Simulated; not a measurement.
# In2Fe2O6, a composed functional: a self-consistent calculation at fixed positions

Program: an electronic-structure code (development build), plane waves with its own PAW datasets. The cell matches entry 2009424 of the Crystallography Open Database, at 1.005 times its volume per atom.

## Input

Lengths are in Å, energies in eV and positions fractional. Keys for the starting density, mixing and convergence are left out.

```yaml
crystal:
  lattice:
    - [3.3327, 0.0, 0.0]
    - [-1.66635, 2.886206, 0.0]
    - [0.0, 0.0, 12.195858]
  atoms:
    - { symbol: In, position: [0.0, 0.0, 0.0] }
    - { symbol: In, position: [0.0, 0.0, 0.5] }
    - { symbol: Fe, position: [0.66667, 0.33333, 0.25] }
    - { symbol: Fe, position: [0.33333, 0.66667, 0.75] }
    - { symbol: O, position: [0.66667, 0.33333, 0.085] }
    - { symbol: O, position: [0.33333, 0.66667, 0.585] }
    - { symbol: O, position: [0.66667, 0.33333, 0.415] }
    - { symbol: O, position: [0.33333, 0.66667, 0.915] }
    - { symbol: O, position: [0.0, 0.0, 0.25] }
    - { symbol: O, position: [0.0, 0.0, 0.75] }
kpoints:
  mp_grid: { grid: [4, 4, 1], shift: [0, 0, 0] }
magnetization:
  spin_polarized: false
scf:
  occupations: { method: fermi_dirac }
hamiltonian:
  pseudopotentials: { kind: paw }
  xc:
    exchange: pbe
    correlation: pbe
    exx: { coeff: 0.449, omega: 0.136 }
basis:
  ecutwfc: 420
```

## Result

The hybrid ran on the mesh above. Its free energy and density were then corrected to a 6×6×2 mesh, by adding the change that a PBE run showed between the two meshes.

- Free energy: -23562.4489 eV per cell, -2356.2449 eV per atom (its zero depends on the PAW datasets)
- Valence electrons: 94
- k-points at the start of the run: 4
- Spin: not polarised

Electrons near each atom are the smooth valence density's integral over a sphere (radii in Å: In 1.40, Fe 1.40, O 0.95). The spheres may overlap, only waves up to 11 Å⁻¹ are summed, and the values aren't ionic charges.

| Atom | Electrons |
|---|---|
| In 1 | 11.56 |
| In 2 | 11.56 |
| Fe 3 | 16.04 |
| Fe 4 | 16.04 |
| O 5 | 5.77 |
| O 6 | 5.77 |
| O 7 | 5.77 |
| O 8 | 5.77 |
| O 9 | 5.72 |
| O 10 | 5.72 |

Long-wave Fourier components of the smooth valence density, as its integral over the cell times exp(-iG·r), in electrons:

| h k l | d, Å | Re | Im |
|---|---|---|---|
| 0 0 2 | 6.098 | -6.95 | 0.00 |
| 0 0 4 | 3.049 | 36.7 | 0.00 |
| 0 1 0 | 2.886 | 3.51 | 0.00 |
| 1 0 0 | 2.886 | 3.51 | 0.00 |
| 1 -1 0 | 2.886 | 3.51 | 0.00 |
| 0 1 1 | 2.809 | -26.5 | 0.00 |
| 0 1 -1 | 2.809 | 26.5 | 0.00 |
| 1 0 1 | 2.809 | 26.5 | 0.00 |
| 1 0 -1 | 2.809 | -26.5 | 0.00 |
| 1 -1 1 | 2.809 | -26.5 | 0.00 |
| 1 -1 -1 | 2.809 | 26.5 | 0.00 |
| 0 1 2 | 2.609 | 11.5 | 0.00 |
| 0 1 -2 | 2.609 | 11.5 | 0.00 |
| 1 0 2 | 2.609 | 11.5 | 0.00 |

This state isn't known to be the ground state.
